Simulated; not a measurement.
# Na2Cd2As2, PBE: a self-consistent calculation at fixed positions

Program: an electronic-structure code (development build), plane waves with its own PAW datasets. The cell is a known structure type with other elements put in, at an estimated volume. It was generated, and needn't be a real material.

## Input

Lengths are in Å, energies in eV and positions fractional. Keys for the starting density, mixing and convergence are left out.

```yaml
crystal:
  lattice:
    - [4.247263, 0.0, 0.0]
    - [-2.123631, 3.678241, 0.0]
    - [0.0, 0.0, 9.948824]
  atoms:
    - { symbol: Na, position: [0.0, 0.0, 0.0] }
    - { symbol: Na, position: [0.0, 0.0, 0.5] }
    - { symbol: Cd, position: [0.3333, 0.6667, 0.75] }
    - { symbol: Cd, position: [0.6666, 0.3333, 0.25] }
    - { symbol: As, position: [0.3333, 0.6667, 0.25] }
    - { symbol: As, position: [0.6666, 0.3333, 0.75] }
kpoints:
  mp_grid: { grid: [5, 5, 2], shift: [0.0, 0.0, 0.5] }
magnetization:
  spin_polarized: false
scf:
  occupations: { method: fermi_dirac }
  lower_state_search: "off"
hamiltonian:
  pseudopotentials: { kind: paw }
  xc: pbe
basis:
  ecutwfc: 420
```

## Result

- Free energy: -29195.1262 eV per cell, -4865.8544 eV per atom (its zero depends on the PAW datasets)
- Energy extrapolated to zero smearing: -29195.1162 eV per cell
- Valence electrons: 88
- k-points at the start of the run: 9
- Spin: not polarised

Electrons near each atom are the smooth valence density's integral over a sphere (radii in Å: Na 1.40, Cd 1.40, As 1.40). The spheres may overlap, only waves up to 11 Å⁻¹ are summed, and the values aren't ionic charges.

| Atom | Electrons |
|---|---|
| Na 1 | 8.16 |
| Na 2 | 8.16 |
| Cd 3 | 19.03 |
| Cd 4 | 19.03 |
| As 5 | 14.28 |
| As 6 | 14.28 |

Long-wave Fourier components of the smooth valence density, as the integral over the cell of the density times exp(-iG·r), in electrons:

| h k l | d, Å | Re | Im |
|---|---|---|---|
| 0 0 2 | 4.974 | -44.3 | 0.00 |
| 0 1 0 | 3.678 | -12.3 | 0.00 |
| 1 0 0 | 3.678 | -12.3 | -0.01 |
| 1 -1 0 | 3.678 | -12.3 | -0.01 |
| 0 1 1 | 3.450 | -6.23 | 0.00 |
| 0 1 -1 | 3.450 | 6.23 | 0.00 |
| 1 0 1 | 3.450 | 6.22 | 0.00 |
| 1 0 -1 | 3.450 | -6.22 | 0.00 |
| 1 -1 1 | 3.450 | -6.22 | 0.00 |
| 1 -1 -1 | 3.450 | 6.22 | 0.00 |
| 0 1 2 | 2.958 | 36.5 | 0.00 |
| 0 1 -2 | 2.958 | 36.5 | 0.00 |
| 1 0 2 | 2.958 | 36.5 | 0.01 |
| 1 0 -2 | 2.958 | 36.5 | 0.01 |

This state isn't known to be the ground state.
